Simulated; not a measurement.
# C4O8, r2SCAN: a self-consistent calculation at fixed positions

Program: an electronic-structure code (development build), plane waves with its own PAW datasets. The cell is strained, with displaced atoms. It was generated, and needn't be a real material.

## Input

Lengths are in Å, energies in eV and positions fractional. Keys for the starting density, mixing and convergence are left out.

```yaml
crystal:
  lattice:
    - [5.73141553, -0.0026109, -0.01190482]
    - [-0.0026109, 5.74584709, -0.01200856]
    - [-0.01190482, -0.01200856, 5.7346039]
  atoms:
    - { symbol: C, position: [0.99832654, 0.00271963, 0.00160786] }
    - { symbol: C, position: [0.49959772, 0.00199887, 0.50181703] }
    - { symbol: C, position: [0.49671237, 0.4999474, 0.99599483] }
    - { symbol: C, position: [0.99757585, 0.50483074, 0.50112095] }
    - { symbol: O, position: [0.10973557, 0.10944861, 0.11091775] }
    - { symbol: O, position: [0.39358404, 0.88999981, 0.60362153] }
    - { symbol: O, position: [0.60852303, 0.39427466, 0.89164815] }
    - { symbol: O, position: [0.89131344, 0.61432908, 0.39137984] }
    - { symbol: O, position: [0.89400929, 0.89145247, 0.89539972] }
    - { symbol: O, position: [0.61172995, 0.10725079, 0.39346112] }
    - { symbol: O, position: [0.3899171, 0.6077461, 0.10730951] }
    - { symbol: O, position: [0.10768837, 0.38734529, 0.60619056] }
kpoints:
  mp_grid: { grid: [3, 3, 3], shift: [0.0, 0.5, 0.5] }
magnetization:
  spin_polarized: false
scf:
  occupations: { method: fermi_dirac }
  lower_state_search: "off"
hamiltonian:
  pseudopotentials: { kind: paw }
  xc: r2scan
basis:
  ecutwfc: 500
```

## Result

- Free energy: -5547.0904 eV per cell, -462.2575 eV per atom (its zero depends on the PAW datasets)
- Energy extrapolated to zero smearing: -5547.0904 eV per cell
- Valence electrons: 64
- k-points at the start of the run: 14
- Spin: not polarised

Electrons near each atom are the smooth valence density's integral over a sphere (radii in Å: C 1.06, O 0.95). The spheres may overlap, only waves up to 11 Å⁻¹ are summed, and the values aren't ionic charges.

| Atom | Electrons |
|---|---|
| C 1 | 7.04 |
| C 2 | 7.04 |
| C 3 | 7.03 |
| C 4 | 6.81 |
| O 5 | 6.22 |
| O 6 | 6.26 |
| O 7 | 6.25 |
| O 8 | 6.21 |
| O 9 | 6.26 |
| O 10 | 6.22 |
| O 11 | 6.22 |
| O 12 | 6.17 |

Long-wave Fourier components of the smooth valence density, as its integral over the cell times exp(-iG·r), in electrons:

| h k l | d, Å | Re | Im |
|---|---|---|---|
| 0 1 0 | 5.746 | 0.13 | 0.14 |
| 0 0 1 | 5.734 | -0.14 | -0.20 |
| 1 0 0 | 5.731 | 0.10 | 0.02 |
| 0 1 -1 | 4.067 | -0.46 | 0.26 |
| 1 0 -1 | 4.062 | 0.21 | 0.09 |
| 1 -1 0 | 4.060 | 0.37 | 0.17 |
| 1 1 0 | 4.056 | 0.08 | 0.09 |
| 0 1 1 | 4.050 | -0.17 | -0.36 |
| 1 0 1 | 4.045 | 0.00 | -0.42 |
| 1 1 -1 | 3.321 | 26.4 | -0.02 |
| 1 -1 1 | 3.313 | 26.5 | -0.09 |
| 1 -1 -1 | 3.313 | 26.5 | 0.04 |
| 1 1 1 | 3.302 | 26.7 | 0.17 |
| 0 2 0 | 2.873 | 14.5 | -0.23 |

This state isn't known to be the ground state.
